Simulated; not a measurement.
# Er2Cs2Se6Zn2, PBE: a self-consistent calculation at fixed positions

Program: an electronic-structure code (development build), plane waves with its own PAW datasets. The cell matches entry 4317674 of the Crystallography Open Database, at 1.046 times its volume per atom.

## Input

Lengths are in Å, energies in eV and positions fractional. Keys for the starting density, mixing and convergence are left out.

```yaml
crystal:
  lattice:
    - [4.179127, 0.0, 0.0]
    - [2.089564, -8.028115, 0.0]
    - [0.0, 0.0, -11.022314]
  atoms:
    - { symbol: Er, position: [0.0, 0.0, 0.0] }
    - { symbol: Er, position: [0.0, 0.0, 0.5] }
    - { symbol: Cs, position: [0.74114, 0.51772, 0.75] }
    - { symbol: Cs, position: [0.25886, 0.48228, 0.25] }
    - { symbol: Se, position: [0.38191, 0.23618, 0.94343] }
    - { symbol: Se, position: [0.61809, 0.76382, 0.44343] }
    - { symbol: Se, position: [0.61809, 0.76382, 0.05657] }
    - { symbol: Se, position: [0.38191, 0.23618, 0.55657] }
    - { symbol: Se, position: [0.05438, 0.89124, 0.75] }
    - { symbol: Se, position: [0.94562, 0.10876, 0.25] }
    - { symbol: Zn, position: [0.4595, 0.081, 0.75] }
    - { symbol: Zn, position: [0.5405, 0.919, 0.25] }
kpoints:
  mp_grid: { grid: [5, 3, 2], shift: [0.5, 0.0, 0.5] }
magnetization:
  spin_polarized: false
scf:
  occupations: { method: fermi_dirac }
  lower_state_search: "off"
hamiltonian:
  pseudopotentials: { kind: paw }
  xc: pbe
basis:
  ecutwfc: 420
```

## Result

- Free energy: -74981.9728 eV per cell, -6248.4977 eV per atom (its zero depends on the PAW datasets)
- Energy extrapolated to zero smearing: -74981.3647 eV per cell
- Valence electrons: 182
- k-points at the start of the run: 8
- Spin: not polarised

Electrons near each atom are the smooth valence density's integral over a sphere (radii in Å: Er 1.40, Cs 1.40, Se 1.40, Zn 1.40). The spheres may overlap, only waves up to 11 Å⁻¹ are summed, and the values aren't ionic charges.

| Atom | Electrons |
|---|---|
| Er 1 | 19.89 |
| Er 2 | 19.89 |
| Cs 3 | 6.70 |
| Cs 4 | 6.70 |
| Se 5 | 15.04 |
| Se 6 | 15.04 |
| Se 7 | 15.04 |
| Se 8 | 15.04 |
| Se 9 | 15.09 |
| Se 10 | 15.09 |
| Zn 11 | 11.27 |
| Zn 12 | 11.27 |

Long-wave Fourier components of the smooth valence density, as its integral over the cell times exp(-iG·r), in electrons:

| h k l | d, Å | Re | Im |
|---|---|---|---|
| 0 1 0 | 8.028 | 74.2 | 0.00 |
| 0 1 1 | 6.489 | 11.0 | 0.00 |
| 0 1 -1 | 6.489 | -11.0 | 0.00 |
| 0 0 2 | 5.511 | 19.0 | 0.00 |
| 0 1 2 | 4.544 | 11.4 | 0.00 |
| 0 1 -2 | 4.544 | 11.4 | 0.00 |
| 1 0 0 | 4.044 | 1.13 | 0.00 |
| 1 1 0 | 4.044 | 1.13 | 0.00 |
| 0 2 0 | 4.014 | 7.74 | 0.00 |
| 1 0 1 | 3.797 | 16.0 | 0.00 |
| 1 0 -1 | 3.797 | -16.0 | 0.00 |
| 1 1 1 | 3.797 | -16.0 | 0.00 |
| 1 1 -1 | 3.797 | 16.0 | 0.00 |
| 0 2 1 | 3.772 | -3.54 | 0.00 |

This state isn't known to be the ground state.
